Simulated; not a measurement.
# RbPt3S4, a composed functional: a self-consistent calculation at fixed positions

Program: an electronic-structure code (development build), plane waves with its own PAW datasets. The cell is a crystal's, with a point defect. It was generated, and needn't be a real material.

## Input

Lengths are in Å, energies in eV and positions fractional. Keys for the starting density, mixing and convergence are left out.

```yaml
crystal:
  lattice:
    - [-3.274324, 5.41007, -0.096176]
    - [3.231796, -0.143071, 6.608118]
    - [3.346553, 5.452648, -0.171743]
  atoms:
    - { symbol: Rb, position: [0.664832, 0.314177, 0.356147] }
    - { symbol: Pt, position: [0.005492, 0.007246, 0.995427] }
    - { symbol: S, position: [0.285574, 0.231398, 0.049024] }
    - { symbol: S, position: [0.940323, 0.234663, 0.711738] }
    - { symbol: S, position: [0.700024, 0.758957, 0.945474] }
    - { symbol: S, position: [0.059359, 0.77437, 0.279411] }
    - { symbol: Pt, position: [0.002395, 0.995191, 0.51169] }
    - { symbol: Pt, position: [0.491304, 0.00421, 0.007613] }
kpoints:
  mp_grid: { grid: [2, 2, 2], shift: [0, 0, 0] }
magnetization:
  spin_polarized: false
scf:
  occupations: { method: fermi_dirac }
hamiltonian:
  pseudopotentials: { kind: paw }
  xc: { exchange: pbe, correlation: pbe, exx: { coeff: 0.241 } }
total_charge: 1
basis:
  ecutwfc: 420
```

## Result

The hybrid ran on the mesh above. Its free energy and density were then corrected to a 4×3×4 mesh, by adding the change that a PBE run showed between the two meshes.

- Free energy: -44456.2397 eV per cell, -5557.0300 eV per atom (its zero depends on the PAW datasets)
- Valence electrons: 86
- k-points at the start of the run: 8
- Spin: not polarised

Electrons near each atom are the smooth valence density's integral over a sphere (radii in Å: Rb 1.40, Pt 1.40, S 1.32). The spheres may overlap, only waves up to 11 Å⁻¹ are summed, and the values aren't ionic charges.

| Atom | Electrons |
|---|---|
| Rb 1 | 7.42 |
| Pt 2 | 16.92 |
| S 3 | 5.35 |
| S 4 | 5.27 |
| S 5 | 5.18 |
| S 6 | 5.31 |
| Pt 7 | 16.85 |
| Pt 8 | 16.95 |

Long-wave Fourier components of the smooth valence density, as its integral over the cell times exp(-iG·r), in electrons:

| h k l | d, Å | Re | Im |
|---|---|---|---|
| 0 1 0 | 6.638 | 47.3 | -7.37 |
| 1 0 1 | 5.426 | -18.7 | -0.20 |
| 0 0 1 | 5.311 | 17.6 | -4.26 |
| 1 -1 0 | 5.187 | 17.2 | -6.94 |
| 1 0 0 | 5.165 | 17.5 | 3.94 |
| 0 1 1 | 5.140 | 18.0 | 4.88 |
| 1 -1 1 | 4.306 | -16.1 | 7.12 |
| 1 1 1 | 4.104 | -17.1 | -5.07 |
| 0 1 -1 | 3.571 | 13.5 | -0.25 |
| 1 -2 0 | 3.487 | 13.4 | -3.02 |
| 1 1 0 | 3.467 | 13.7 | -1.02 |
| 0 2 1 | 3.417 | 13.4 | -1.92 |
| 0 2 0 | 3.319 | 20.4 | 2.27 |
| 1 -1 -1 | 3.310 | 4.82 | -1.91 |

This state isn't known to be the ground state.
